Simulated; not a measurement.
# Pr4In2Zn10, r2SCAN: a self-consistent calculation at fixed positions

Program: an electronic-structure code (development build), plane waves with its own PAW datasets. The cell is a known structure type with other elements put in, then strained and with its atoms displaced. It was generated, and needn't be a real material.

## Input

Lengths are in Å, energies in eV and positions fractional. Keys for the starting density, mixing and convergence are left out.

```yaml
crystal:
  lattice:
    - [4.347332, 0.000897, 0.00729]
    - [2.172005, -8.030728, -0.008521]
    - [-0.014781, -0.01333, -8.787659]
  atoms:
    - { symbol: Pr, position: [0.792717, 0.403008, 0.759696] }
    - { symbol: Pr, position: [0.211614, 0.597744, 0.255064] }
    - { symbol: Pr, position: [0.981525, 0.012179, 0.009743] }
    - { symbol: Pr, position: [0.998145, 0.002781, 0.49837] }
    - { symbol: In, position: [0.433354, 0.126196, 0.74838] }
    - { symbol: In, position: [0.568533, 0.893172, 0.244655] }
    - { symbol: Zn, position: [0.191047, 0.635482, 0.887801] }
    - { symbol: Zn, position: [0.823844, 0.367607, 0.399424] }
    - { symbol: Zn, position: [0.816645, 0.378198, 0.106483] }
    - { symbol: Zn, position: [0.177273, 0.625915, 0.609375] }
    - { symbol: Zn, position: [0.31429, 0.322968, 0.986227] }
    - { symbol: Zn, position: [0.652609, 0.687731, 0.482946] }
    - { symbol: Zn, position: [0.656739, 0.671833, 0.002879] }
    - { symbol: Zn, position: [0.316179, 0.311933, 0.526358] }
    - { symbol: Zn, position: [0.614506, 0.796182, 0.75061] }
    - { symbol: Zn, position: [0.400038, 0.206976, 0.249082] }
kpoints:
  mp_grid: { grid: [4, 3, 2], shift: [0.5, 0.5, 0.5] }
magnetization:
  spin_polarized: false
scf:
  occupations: { method: fermi_dirac }
  lower_state_search: standard
hamiltonian:
  pseudopotentials: { kind: paw }
  xc: r2scan
basis:
  ecutwfc: 500
```

## Result

- Free energy: -72275.5075 eV per cell, -4517.2192 eV per atom (its zero depends on the PAW datasets)
- Energy extrapolated to zero smearing: -72274.8698 eV per cell
- Valence electrons: 198
- k-points at the start of the run: 12
- Spin: not polarised

Electrons near each atom are the smooth valence density's integral over a sphere (radii in Å: Pr 1.40, In 1.40, Zn 1.40). The spheres may overlap, only waves up to 11 Å⁻¹ are summed, and the values aren't ionic charges.

| Atom | Electrons |
|---|---|
| Pr 1 | 10.52 |
| Pr 2 | 10.47 |
| Pr 3 | 10.38 |
| Pr 4 | 10.37 |
| In 5 | 11.85 |
| In 6 | 11.79 |
| Zn 7 | 11.54 |
| Zn 8 | 11.47 |
| Zn 9 | 11.55 |
| Zn 10 | 11.49 |
| Zn 11 | 11.60 |
| Zn 12 | 11.53 |
| Zn 13 | 11.59 |
| Zn 14 | 11.64 |
| Zn 15 | 11.35 |
| Zn 16 | 11.39 |

Long-wave Fourier components of the smooth valence density, as its integral over the cell times exp(-iG·r), in electrons:

| h k l | d, Å | Re | Im |
|---|---|---|---|
| 0 0 1 | 8.788 | 0.50 | 1.43 |
| 0 1 0 | 8.031 | -22.2 | -1.99 |
| 0 1 1 | 5.937 | -11.6 | -2.54 |
| 0 1 -1 | 5.919 | 8.48 | 2.08 |
| 0 0 2 | 4.394 | 8.18 | -0.09 |
| 1 0 0 | 4.197 | -15.4 | -0.20 |
| 1 1 0 | 4.196 | -21.1 | -0.54 |
| 0 2 0 | 4.016 | -20.7 | -1.75 |
| 0 1 2 | 3.860 | -16.2 | -2.59 |
| 0 1 -2 | 3.850 | -10.5 | 0.98 |
| 1 0 -1 | 3.793 | -7.23 | 1.59 |
| 1 1 -1 | 3.790 | 6.77 | 0.44 |
| 1 1 1 | 3.783 | -4.01 | -1.94 |
| 1 0 1 | 3.781 | 5.13 | 1.32 |

This state isn't known to be the ground state.
